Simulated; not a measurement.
# Sc4Co6Si2, a composed functional: a self-consistent calculation at fixed positions

Program: an electronic-structure code (development build), plane waves with its own PAW datasets. The cell matches entry 1533994 of the Crystallography Open Database, at 1.016 times its volume per atom.

## Input

Lengths are in Å, energies in eV and positions fractional. Keys for the starting density, mixing and convergence are left out.

```yaml
crystal:
  lattice:
    - [4.97055944, 0.0, 0.0]
    - [-2.48527972, 4.30463515, 0.0]
    - [0.0, 0.0, 7.95088477]
  atoms:
    - { symbol: Sc, position: [0.3333, 0.6667, 0.0625] }
    - { symbol: Sc, position: [0.6666, 0.3333, 0.5625] }
    - { symbol: Sc, position: [0.3333, 0.6667, 0.4375] }
    - { symbol: Sc, position: [0.6667, 0.3334, 0.9375] }
    - { symbol: Co, position: [0.16667, 0.33334, 0.25] }
    - { symbol: Co, position: [0.83333, 0.16667, 0.75] }
    - { symbol: Co, position: [0.66666, 0.83333, 0.25] }
    - { symbol: Co, position: [0.83333, 0.66666, 0.75] }
    - { symbol: Co, position: [0.16667, 0.83333, 0.25] }
    - { symbol: Co, position: [0.33334, 0.16667, 0.75] }
    - { symbol: Si, position: [0.0, 0.0, 0.0] }
    - { symbol: Si, position: [0.0, 0.0, 0.5] }
kpoints:
  mp_grid: { grid: [4, 4, 3], shift: [0.0, 0.0, 0.0] }
magnetization:
  spin_polarized: false
scf:
  occupations: { method: gaussian, width: 0.0134 }
  lower_state_search: "off"
hamiltonian:
  pseudopotentials: { kind: paw }
  xc: { exchange: rpbe, correlation: lyp }
basis:
  ecutwfc: 420
```

## Result

- Free energy: -40624.1268 eV per cell, -3385.3439 eV per atom (its zero depends on the PAW datasets)
- Energy extrapolated to zero smearing: -40624.1264 eV per cell
- Valence electrons: 154
- k-points at the start of the run: 17
- Spin: not polarised

Electrons near each atom are the smooth valence density's integral over a sphere (radii in Å: Sc 1.40, Co 1.39, Si 1.40). The spheres may overlap, only waves up to 11 Å⁻¹ are summed, and the values aren't ionic charges.

| Atom | Electrons |
|---|---|
| Sc 1 | 10.86 |
| Sc 2 | 10.86 |
| Sc 3 | 10.86 |
| Sc 4 | 10.86 |
| Co 5 | 17.58 |
| Co 6 | 17.58 |
| Co 7 | 17.58 |
| Co 8 | 17.58 |
| Co 9 | 17.58 |
| Co 10 | 17.58 |
| Si 11 | 3.74 |
| Si 12 | 3.74 |

Long-wave Fourier components of the smooth valence density, as its integral over the cell times exp(-iG·r), in electrons:

| h k l | d, Å | Re | Im |
|---|---|---|---|
| 0 1 0 | 4.305 | 2.46 | 0.00 |
| 1 0 0 | 4.305 | 2.46 | 0.00 |
| 1 -1 0 | 4.305 | 2.46 | -0.01 |
| 0 0 2 | 3.975 | -59.7 | 0.00 |
| 0 1 1 | 3.785 | 34.4 | 0.00 |
| 0 1 -1 | 3.785 | -34.5 | 0.00 |
| 1 0 1 | 3.785 | -34.4 | 0.00 |
| 1 0 -1 | 3.785 | 34.5 | 0.00 |
| 1 -1 1 | 3.785 | 34.5 | 0.00 |
| 1 -1 -1 | 3.785 | -34.5 | 0.00 |
| 0 1 2 | 2.921 | -19.1 | 0.00 |
| 0 1 -2 | 2.921 | -19.1 | 0.00 |
| 1 0 2 | 2.921 | -19.1 | 0.00 |
| 1 0 -2 | 2.921 | -19.1 | 0.00 |

This state isn't known to be the ground state.
